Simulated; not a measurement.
# PbCu6O8Ag, PBE: a self-consistent calculation at fixed positions

Program: an electronic-structure code (development build), plane waves with its own PAW datasets. The cell is a crystal's, with a point defect. It was generated, and needn't be a real material.

## Input

Lengths are in Å, energies in eV and positions fractional. Keys for the starting density, mixing and convergence are left out.

```yaml
crystal:
  lattice:
    - [-0.156919, 4.394769, 4.783199]
    - [4.405126, -0.169677, 4.795957]
    - [4.314214, 4.316615, -0.078765]
  atoms:
    - { symbol: Pb, position: [0.996831, 0.010169, 0.995045] }
    - { symbol: Cu, position: [0.472416, 0.024973, 0.016365] }
    - { symbol: Cu, position: [0.501693, 0.991262, 0.509321] }
    - { symbol: Cu, position: [0.997218, 0.490352, 0.487846] }
    - { symbol: Cu, position: [0.013743, 0.499552, 0.999944] }
    - { symbol: Cu, position: [0.501856, 0.513268, 0.990421] }
    - { symbol: Cu, position: [0.982115, 0.006665, 0.496858] }
    - { symbol: O, position: [0.24357, 0.282198, 0.237311] }
    - { symbol: O, position: [0.748439, 0.740928, 0.747567] }
    - { symbol: O, position: [0.740769, 0.26955, 0.246375] }
    - { symbol: O, position: [0.262874, 0.749903, 0.244968] }
    - { symbol: O, position: [0.232722, 0.773897, 0.745688] }
    - { symbol: O, position: [0.741709, 0.250054, 0.744092] }
    - { symbol: O, position: [0.244602, 0.249148, 0.766851] }
    - { symbol: O, position: [0.763661, 0.742162, 0.257171] }
    - { symbol: Ag, position: [0.460689, 0.595727, 0.484356] }
kpoints:
  mp_grid: { grid: [4, 4, 4], shift: [0.5, 0.0, 0.5] }
magnetization:
  spin_polarized: false
scf:
  occupations: { method: fermi_dirac }
  lower_state_search: "off"
hamiltonian:
  pseudopotentials: { kind: paw }
  xc: pbe
basis:
  ecutwfc: 420
```

## Result

- Free energy: -63771.1325 eV per cell, -3985.6958 eV per atom (its zero depends on the PAW datasets)
- Energy extrapolated to zero smearing: -63770.9105 eV per cell
- Valence electrons: 195
- k-points at the start of the run: 32
- Spin: not polarised

Electrons near each atom are the smooth valence density's integral over a sphere (radii in Å: Pb 1.40, Cu 1.40, O 0.95, Ag 1.40). The spheres may overlap, only waves up to 11 Å⁻¹ are summed, and the values aren't ionic charges.

| Atom | Electrons |
|---|---|
| Pb 1 | 12.08 |
| Cu 2 | 18.24 |
| Cu 3 | 18.20 |
| Cu 4 | 18.34 |
| Cu 5 | 18.31 |
| Cu 6 | 18.25 |
| Cu 7 | 18.26 |
| O 8 | 5.53 |
| O 9 | 5.45 |
| O 10 | 5.50 |
| O 11 | 5.60 |
| O 12 | 5.63 |
| O 13 | 5.51 |
| O 14 | 5.52 |
| O 15 | 5.55 |
| Ag 16 | 18.36 |

Long-wave Fourier components of the smooth valence density, as its integral over the cell times exp(-iG·r), in electrons:

| h k l | d, Å | Re | Im |
|---|---|---|---|
| 0 1 0 | 5.375 | -4.20 | 6.49 |
| 1 0 0 | 5.356 | -4.46 | -5.55 |
| 0 0 1 | 5.216 | -4.75 | -2.62 |
| 1 1 1 | 5.102 | -4.83 | 7.03 |
| 1 1 0 | 4.828 | -8.22 | -7.54 |
| 1 0 1 | 4.435 | -8.35 | -3.43 |
| 0 1 1 | 4.433 | -10.1 | -7.70 |
| 0 1 -1 | 3.300 | -11.8 | -12.3 |
| 1 0 -1 | 3.290 | -8.08 | -3.88 |
| 1 2 1 | 3.241 | -12.6 | -8.25 |
| 2 1 1 | 3.233 | -8.33 | 5.98 |
| 1 -1 0 | 3.227 | -12.4 | 10.6 |
| 1 1 2 | 3.051 | -8.50 | 0.39 |
| 1 2 0 | 2.885 | 2.82 | 13.2 |

This state isn't known to be the ground state.
